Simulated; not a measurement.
# Dy4Ga2H4, a composed functional: a self-consistent calculation at fixed positions

Program: an electronic-structure code (development build), plane waves with its own PAW datasets. The cell is a known structure type with other elements put in, at an estimated volume. It was generated, and needn't be a real material.

## Input

Lengths are in Å, energies in eV and positions fractional. Keys for the starting density, mixing and convergence are left out.

```yaml
crystal:
  lattice:
    - [6.650595, 0.0, 0.0]
    - [0.0, 6.650595, 0.0]
    - [0.0, 0.0, 3.800522]
  atoms:
    - { symbol: Dy, position: [0.17813, 0.67813, 0.5] }
    - { symbol: Dy, position: [0.32187, 0.17813, 0.5] }
    - { symbol: Dy, position: [0.82187, 0.32187, 0.5] }
    - { symbol: Dy, position: [0.67813, 0.82187, 0.5] }
    - { symbol: Ga, position: [0.0, 0.0, 0.0] }
    - { symbol: Ga, position: [0.5, 0.5, 0.0] }
    - { symbol: H, position: [0.37847, 0.87847, 0.0] }
    - { symbol: H, position: [0.12153, 0.37847, 0.0] }
    - { symbol: H, position: [0.62153, 0.12153, 0.0] }
    - { symbol: H, position: [0.87847, 0.62153, 0.0] }
kpoints:
  mp_grid: { grid: [3, 3, 5], shift: [0.0, 0.0, 0.0] }
magnetization:
  spin_polarized: false
scf:
  occupations: { method: fermi_dirac }
hamiltonian:
  pseudopotentials: { kind: paw }
  xc: { exchange: r2scan, correlation: pbesol }
basis:
  ecutwfc: 500
```

## Result

- Free energy: -50155.8352 eV per cell, -5015.5835 eV per atom (its zero depends on the PAW datasets)
- Energy extrapolated to zero smearing: -50155.2280 eV per cell
- Valence electrons: 110
- k-points at the start of the run: 23 (the crystal's symmetry wasn't imposed)
- Spin: not polarised

Electrons near each atom are the smooth valence density's integral over a sphere (radii in Å: Dy 1.40, Ga 1.40, H 0.66). The spheres may overlap, only waves up to 11 Å⁻¹ are summed, and the values aren't ionic charges.

| Atom | Electrons |
|---|---|
| Dy 1 | 17.86 |
| Dy 2 | 17.86 |
| Dy 3 | 17.86 |
| Dy 4 | 17.86 |
| Ga 5 | 12.09 |
| Ga 6 | 12.09 |
| H 7 | 0.57 |
| H 8 | 0.57 |
| H 9 | 0.57 |
| H 10 | 0.57 |

Long-wave Fourier components of the smooth valence density, as its integral over the cell times exp(-iG·r), in electrons:

| h k l | d, Å | Re | Im |
|---|---|---|---|
| 1 1 0 | 4.703 | 8.16 | -0.01 |
| 1 -1 0 | 4.703 | 8.16 | 0.01 |
| 0 0 1 | 3.800 | -34.8 | 0.00 |
| 0 2 0 | 3.325 | -13.9 | 0.05 |
| 2 0 0 | 3.325 | -13.9 | 0.00 |
| 1 0 1 | 3.300 | 0.00 | 0.02 |
| 1 0 -1 | 3.300 | 0.00 | 0.02 |
| 1 2 0 | 2.974 | -33.4 | 0.01 |
| 1 -2 0 | 2.974 | 33.4 | 0.01 |
| 2 1 0 | 2.974 | 33.4 | 0.02 |
| 2 -1 0 | 2.974 | -33.4 | 0.02 |
| 1 1 1 | 2.956 | 26.1 | 0.02 |
| 1 1 -1 | 2.956 | 26.1 | 0.02 |
| 1 -1 1 | 2.956 | 26.1 | -0.02 |

This state isn't known to be the ground state.
